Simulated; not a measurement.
# BaGd2NiO5, r2SCAN: a self-consistent calculation at fixed positions

Program: an electronic-structure code (development build), plane waves with its own PAW datasets. The cell is strained, with displaced atoms. It was generated, and needn't be a real material.

## Input

Lengths are in Å, energies in eV and positions fractional. Keys for the starting density, mixing and convergence are left out.

```yaml
crystal:
  lattice:
    - [-0.008057, 5.630743, 0.003601]
    - [3.665755, -0.005234, 0.001236]
    - [1.826975, 2.809208, -5.575057]
  atoms:
    - { symbol: Ba, position: [0.019583, 0.994168, 0.989718] }
    - { symbol: Gd, position: [0.710422, 0.198047, 0.585872] }
    - { symbol: Gd, position: [0.307489, 0.852463, 0.405657] }
    - { symbol: Ni, position: [0.502158, 0.509209, 0.998767] }
    - { symbol: O, position: [0.115503, 0.386485, 0.283894] }
    - { symbol: O, position: [0.612341, 0.332373, 0.296101] }
    - { symbol: O, position: [0.887517, 0.706645, 0.699284] }
    - { symbol: O, position: [0.424915, 0.659926, 0.680881] }
    - { symbol: O, position: [0.477691, 0.989909, 0.010463] }
kpoints:
  mp_grid: { grid: [4, 5, 3], shift: [0.5, 0.0, 0.5] }
magnetization:
  spin_polarized: false
scf:
  occupations: { method: fermi_dirac }
  lower_state_search: standard
hamiltonian:
  pseudopotentials: { kind: paw }
  xc: r2scan
basis:
  ecutwfc: 500
```

## Result

- Free energy: -33339.7994 eV per cell, -3704.4222 eV per atom (its zero depends on the PAW datasets)
- Energy extrapolated to zero smearing: -33339.5949 eV per cell
- Valence electrons: 94
- k-points at the start of the run: 30
- Spin: not polarised

Electrons near each atom are the smooth valence density's integral over a sphere (radii in Å: Ba 1.40, Gd 1.40, Ni 1.38, O 0.95). The spheres may overlap, only waves up to 11 Å⁻¹ are summed, and the values aren't ionic charges.

| Atom | Electrons |
|---|---|
| Ba 1 | 7.42 |
| Gd 2 | 16.20 |
| Gd 3 | 16.20 |
| Ni 4 | 18.33 |
| O 5 | 5.73 |
| O 6 | 5.76 |
| O 7 | 5.75 |
| O 8 | 5.76 |
| O 9 | 5.87 |

Long-wave Fourier components of the smooth valence density, as its integral over the cell times exp(-iG·r), in electrons:

| h k l | d, Å | Re | Im |
|---|---|---|---|
| 0 0 1 | 5.577 | -3.18 | -0.92 |
| 1 0 0 | 5.029 | -24.4 | 0.13 |
| 1 0 1 | 5.024 | -22.6 | -1.29 |
| 0 1 0 | 3.483 | -4.41 | 0.99 |
| 0 1 1 | 3.482 | -15.8 | 1.87 |
| 1 0 -1 | 3.105 | 3.89 | -2.58 |
| 1 0 2 | 3.101 | 0.71 | -0.31 |
| 1 -1 0 | 3.076 | -7.67 | -2.07 |
| 1 1 1 | 3.068 | -7.55 | 2.39 |
| 2 0 1 | 2.815 | 22.8 | -0.43 |
| 0 0 2 | 2.789 | 14.8 | -1.26 |
| 1 -1 -1 | 2.694 | 28.7 | -3.03 |
| 1 -1 1 | 2.693 | 24.8 | 5.27 |
| 1 1 0 | 2.690 | 24.5 | -3.16 |

This state isn't known to be the ground state.
